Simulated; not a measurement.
# F6Rb2KCr, LDA: a self-consistent calculation at fixed positions

Program: an electronic-structure code (development build), plane waves with its own PAW datasets. The cell is disordered. It was generated, and needn't be a real material.

## Input

Lengths are in Å, energies in eV and positions fractional. Keys for the starting density, mixing and convergence are left out.

```yaml
crystal:
  lattice:
    - [5.857222, -0.132835, -0.311357]
    - [0.790509, 5.705479, -1.347366]
    - [-1.10169, -0.934469, 6.048192]
  atoms:
    - { symbol: F, position: [0.632555, 0.302568, 0.298352], spin: 0.0 }
    - { symbol: F, position: [0.87335, 0.283315, 0.852751], spin: 0.0 }
    - { symbol: F, position: [0.217166, 0.724212, 0.196146], spin: 0.0 }
    - { symbol: F, position: [0.813738, 0.070891, 0.38746], spin: 0.0 }
    - { symbol: F, position: [0.515252, 0.030048, 0.239038], spin: 0.0 }
    - { symbol: F, position: [0.948101, 0.835754, 0.552612], spin: 0.0 }
    - { symbol: Rb, position: [0.091532, 0.362393, 0.312934], spin: 0.0 }
    - { symbol: Rb, position: [0.800558, 0.76813, 0.910387], spin: 0.0 }
    - { symbol: K, position: [0.424351, 0.29231, 0.857451], spin: 0.0 }
    - { symbol: Cr, position: [0.592544, 0.704574, 0.35935], spin: 3.0 }
kpoints:
  mp_grid: { grid: [3, 4, 3], shift: [0.5, 0.5, 0.0] }
magnetization:
  spin_polarized: true
  magnetic_field: 45.55
scf:
  occupations: { method: fermi_dirac }
hamiltonian:
  pseudopotentials: { kind: paw }
  xc: lda
basis:
  ecutwfc: 420
```

## Result

- Free energy: -15920.3790 eV per cell, -1592.0379 eV per atom (its zero depends on the PAW datasets)
- Energy extrapolated to zero smearing: -15920.3586 eV per cell
- Valence electrons: 83
- k-points at the start of the run: 18
- Spin: collinear
- Total spin moment of the cell: about 3.0 μB

Electrons near each atom are the smooth valence density's integral over a sphere (radii in Å: F 0.96, Rb 1.40, K 1.40, Cr 1.40). The spheres may overlap, only waves up to 11 Å⁻¹ are summed, and the values aren't ionic charges. The spin moments are the program's own, from other spheres that don't overlap.

| Atom | Electrons | Spin moment, μB |
|---|---|---|
| F 1 | 6.65 | -0.17 |
| F 2 | 6.62 | 0.00 |
| F 3 | 6.61 | -0.02 |
| F 4 | 6.56 | -0.51 |
| F 5 | 6.65 | -0.26 |
| F 6 | 6.60 | -0.11 |
| Rb 7 | 7.48 | 0.00 |
| Rb 8 | 7.47 | 0.01 |
| K 9 | 7.81 | 0.01 |
| Cr 10 | 12.77 | 3.28 |

Long-wave Fourier components of the smooth valence density, as its integral over the cell times exp(-iG·r), in electrons:

| h k l | d, Å | Re | Im |
|---|---|---|---|
| 1 0 0 | 5.712 | -4.43 | 18.2 |
| 0 0 1 | 5.617 | -6.45 | -22.4 |
| 0 1 0 | 5.442 | 2.27 | 1.50 |
| 0 1 -1 | 4.942 | -11.0 | -5.43 |
| 1 0 -1 | 4.460 | -1.10 | -18.8 |
| 1 1 -1 | 4.190 | 0.76 | 2.28 |
| 1 1 0 | 4.021 | 0.06 | 7.66 |
| 1 -1 0 | 3.864 | 0.85 | 5.85 |
| 1 0 1 | 3.666 | -1.83 | 5.27 |
| 1 -1 1 | 3.405 | 3.16 | 4.86 |
| 0 1 1 | 3.334 | 1.99 | -8.92 |
| 1 -1 -1 | 3.000 | -15.7 | -16.6 |
| 0 1 -2 | 2.995 | -8.09 | 13.8 |
| 1 1 -2 | 2.943 | -7.97 | 6.71 |

This state isn't known to be the ground state.
